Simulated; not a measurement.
# Ni2Co6Y6, RPBE: a self-consistent calculation at fixed positions

Program: an electronic-structure code (development build), plane waves with its own PAW datasets. The cell is a known structure type with other elements put in, at an estimated volume. It was generated, and needn't be a real material.

## Input

Lengths are in Å, energies in eV and positions fractional. Keys for the starting density, mixing and convergence are left out.

```yaml
crystal:
  lattice:
    - [3.98742805, 0.0, 0.0]
    - [1.99371403, -4.91860616, 0.0]
    - [0.0, 0.0, -12.65896511]
  atoms:
    - { symbol: Ni, position: [0.0, 0.0, 0.0], spin: 2.0 }
    - { symbol: Ni, position: [0.0, 0.0, 0.5], spin: 2.0 }
    - { symbol: Co, position: [0.6912, 0.6176, 0.75], spin: 3.0 }
    - { symbol: Co, position: [0.3088, 0.3824, 0.25], spin: 3.0 }
    - { symbol: "Y", position: [0.0017, 0.9966, 0.75] }
    - { symbol: "Y", position: [0.9983, 0.0034, 0.25] }
    - { symbol: Co, position: [0.5714, 0.8572, 0.9114], spin: 3.0 }
    - { symbol: Co, position: [0.4286, 0.1428, 0.4114], spin: 3.0 }
    - { symbol: Co, position: [0.4286, 0.1428, 0.0886], spin: 3.0 }
    - { symbol: Co, position: [0.5714, 0.8572, 0.5886], spin: 3.0 }
    - { symbol: "Y", position: [0.289, 0.422, 0.8959] }
    - { symbol: "Y", position: [0.711, 0.578, 0.3959] }
    - { symbol: "Y", position: [0.711, 0.578, 0.1041] }
    - { symbol: "Y", position: [0.289, 0.422, 0.6041] }
kpoints:
  mp_grid: { grid: [5, 4, 2], shift: [0.0, 0.5, 0.0] }
magnetization:
  spin_polarized: true
scf:
  occupations: { method: fermi_dirac, width: 0.0584 }
hamiltonian:
  pseudopotentials: { kind: paw }
  xc: rpbe
basis:
  ecutwfc: 420
```

## Result

- Free energy: -65611.0704 eV per cell, -4686.5050 eV per atom (its zero depends on the PAW datasets)
- Energy extrapolated to zero smearing: -65610.9915 eV per cell
- Valence electrons: 204
- k-points at the start of the run: 20
- Spin: collinear

Electrons near each atom are the smooth valence density's integral over a sphere (radii in Å: Ni 1.38, Co 1.39, Y 1.40). The spheres may overlap, only waves up to 11 Å⁻¹ are summed, and the values aren't ionic charges. The spin moments are the program's own, from other spheres that don't overlap.

| Atom | Electrons | Spin moment, μB |
|---|---|---|
| Ni 1 | 17.75 | 0.36 |
| Ni 2 | 17.75 | 0.36 |
| Co 3 | 16.83 | 0.68 |
| Co 4 | 16.83 | 0.68 |
| Y 5 | 9.01 | -0.06 |
| Y 6 | 9.01 | -0.06 |
| Co 7 | 16.83 | 0.82 |
| Co 8 | 16.83 | 0.82 |
| Co 9 | 16.83 | 0.82 |
| Co 10 | 16.83 | 0.82 |
| Y 11 | 8.99 | -0.06 |
| Y 12 | 8.99 | -0.06 |
| Y 13 | 8.99 | -0.06 |
| Y 14 | 8.99 | -0.06 |

Long-wave Fourier components of the smooth valence density, as its integral over the cell times exp(-iG·r), in electrons:

| h k l | d, Å | Re | Im |
|---|---|---|---|
| 0 0 2 | 6.330 | 21.2 | 0.00 |
| 0 1 0 | 4.919 | 35.3 | 0.00 |
| 0 1 1 | 4.585 | -36.1 | 0.00 |
| 0 1 -1 | 4.585 | 36.1 | 0.00 |
| 0 1 2 | 3.884 | 46.9 | 0.00 |
| 0 1 -2 | 3.884 | 46.9 | 0.00 |
| 1 1 0 | 3.695 | -23.5 | 0.00 |
| 1 0 0 | 3.695 | -23.5 | 0.00 |
| 1 0 1 | 3.547 | -23.1 | 0.00 |
| 1 0 -1 | 3.547 | 23.1 | 0.00 |
| 1 1 1 | 3.547 | 23.1 | 0.00 |
| 1 1 -1 | 3.547 | -23.1 | 0.00 |
| 0 1 3 | 3.203 | -12.9 | 0.00 |
| 0 1 -3 | 3.203 | 12.9 | 0.00 |

This state isn't known to be the ground state.
